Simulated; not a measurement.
# Ta3Ge6, r2SCAN: a self-consistent calculation at fixed positions

Program: an electronic-structure code (development build), plane waves with its own PAW datasets. The cell is strained, with displaced atoms. It was generated, and needn't be a real material.

## Input

Lengths are in Å, energies in eV and positions fractional. Keys for the starting density, mixing and convergence are left out.

```yaml
crystal:
  lattice:
    - [2.398456, 4.424179, -0.146105]
    - [-2.439762, 4.448027, -0.127969]
    - [-0.027983, -0.244153, 7.692887]
  atoms:
    - { symbol: Ta, position: [0.520366, 0.536337, 0.518113] }
    - { symbol: Ta, position: [0.502284, 0.016644, 0.847076] }
    - { symbol: Ta, position: [0.955774, 0.537016, 0.147083] }
    - { symbol: Ge, position: [0.134602, 0.195275, 0.508666] }
    - { symbol: Ge, position: [0.80887, 0.347574, 0.853693] }
    - { symbol: Ge, position: [0.611193, 0.208488, 0.189632] }
    - { symbol: Ge, position: [0.778849, 0.895091, 0.452109] }
    - { symbol: Ge, position: [0.047504, 0.763541, 0.822485] }
    - { symbol: Ge, position: [0.302523, 0.806376, 0.193363] }
kpoints:
  mp_grid: { grid: [4, 4, 3], shift: [0.5, 0.5, 0.0] }
magnetization:
  spin_polarized: false
scf:
  occupations: { method: fermi_dirac, width: 0.0119 }
  lower_state_search: "off"
hamiltonian:
  pseudopotentials: { kind: paw }
  xc: r2scan
basis:
  ecutwfc: 500
```

## Result

- Free energy: -55647.7493 eV per cell, -6183.0833 eV per atom (its zero depends on the PAW datasets)
- Energy extrapolated to zero smearing: -55647.7473 eV per cell
- Valence electrons: 123
- k-points at the start of the run: 24
- Spin: not polarised

Electrons near each atom are the smooth valence density's integral over a sphere (radii in Å: Ta 1.40, Ge 1.40). The spheres may overlap, only waves up to 11 Å⁻¹ are summed, and the values aren't ionic charges.

| Atom | Electrons |
|---|---|
| Ta 1 | 11.01 |
| Ta 2 | 11.08 |
| Ta 3 | 11.05 |
| Ge 4 | 12.93 |
| Ge 5 | 13.11 |
| Ge 6 | 13.14 |
| Ge 7 | 13.05 |
| Ge 8 | 13.14 |
| Ge 9 | 13.02 |

Long-wave Fourier components of the smooth valence density, as its integral over the cell times exp(-iG·r), in electrons:

| h k l | d, Å | Re | Im |
|---|---|---|---|
| 0 0 1 | 7.681 | -0.33 | -3.83 |
| 1 1 0 | 4.429 | 3.97 | 1.81 |
| 0 1 0 | 4.264 | 5.53 | 1.20 |
| 1 0 0 | 4.228 | 2.98 | 10.3 |
| 1 1 -1 | 3.946 | -1.03 | 5.69 |
| 0 0 2 | 3.841 | -2.89 | 7.38 |
| 0 1 -1 | 3.765 | -6.74 | 2.19 |
| 1 0 -1 | 3.763 | 4.95 | -7.26 |
| 1 1 1 | 3.737 | 6.25 | 1.94 |
| 0 1 1 | 3.692 | -3.48 | 1.15 |
| 1 0 1 | 3.648 | -1.58 | 11.4 |
| 1 1 -2 | 2.996 | -5.98 | -6.04 |
| 1 0 -2 | 2.897 | 15.6 | -4.79 |
| 0 1 -2 | 2.887 | 2.02 | -15.3 |

This state isn't known to be the ground state.
